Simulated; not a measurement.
# Ta2Se4, PBE: a self-consistent calculation at fixed positions

Program: an electronic-structure code (development build), plane waves with its own PAW datasets. The cell is a known structure type with other elements put in, at an estimated volume. It was generated, and needn't be a real material.

## Input

Lengths are in Å, energies in eV and positions fractional. Keys for the starting density, mixing and convergence are left out.

```yaml
crystal:
  lattice:
    - [1.676242, 2.903336, 0.0]
    - [-1.676242, 2.903336, 0.0]
    - [0.0, 0.0, 13.101824]
  atoms:
    - { symbol: Ta, position: [0.33333, 0.33334, 0.25] }
    - { symbol: Ta, position: [0.66666, 0.66667, 0.75] }
    - { symbol: Se, position: [0.33333, 0.33334, 0.6225] }
    - { symbol: Se, position: [0.66666, 0.66667, 0.1225] }
    - { symbol: Se, position: [0.33333, 0.33334, 0.8775] }
    - { symbol: Se, position: [0.66667, 0.66667, 0.3775] }
kpoints:
  mp_grid: { grid: [6, 6, 2], shift: [0.0, 0.0, 0.5] }
magnetization:
  spin_polarized: false
scf:
  occupations: { method: fermi_dirac, width: 0.0363 }
  lower_state_search: "off"
hamiltonian:
  pseudopotentials: { kind: paw }
  xc: pbe
basis:
  ecutwfc: 420
```

## Result

- Free energy: -41745.4526 eV per cell, -6957.5754 eV per atom (its zero depends on the PAW datasets)
- Energy extrapolated to zero smearing: -41745.4406 eV per cell
- Valence electrons: 90
- k-points at the start of the run: 7
- Spin: not polarised

Electrons near each atom are the smooth valence density's integral over a sphere (radii in Å: Ta 1.40, Se 1.40). The spheres may overlap, only waves up to 11 Å⁻¹ are summed, and the values aren't ionic charges.

| Atom | Electrons |
|---|---|
| Ta 1 | 11.43 |
| Ta 2 | 11.43 |
| Se 3 | 15.24 |
| Se 4 | 15.24 |
| Se 5 | 15.24 |
| Se 6 | 15.24 |

Long-wave Fourier components of the smooth valence density, as its integral over the cell times exp(-iG·r), in electrons:

| h k l | d, Å | Re | Im |
|---|---|---|---|
| 0 0 2 | 6.551 | -20.2 | 0.00 |
| 0 0 4 | 3.276 | -31.5 | 0.00 |
| 0 1 0 | 2.903 | -27.7 | 0.00 |
| 1 0 0 | 2.903 | -27.7 | 0.00 |
| 1 1 0 | 2.903 | -27.7 | 0.00 |
| 0 1 1 | 2.835 | 14.7 | 0.00 |
| 0 1 -1 | 2.835 | -14.7 | 0.00 |
| 1 0 1 | 2.835 | 14.7 | 0.00 |
| 1 0 -1 | 2.835 | -14.7 | 0.00 |
| 1 1 1 | 2.835 | -14.7 | 0.00 |
| 1 1 -1 | 2.835 | 14.7 | 0.00 |
| 0 1 2 | 2.654 | 4.97 | 0.00 |
| 0 1 -2 | 2.654 | 4.97 | 0.00 |
| 1 0 2 | 2.654 | 4.97 | 0.00 |

This state isn't known to be the ground state.
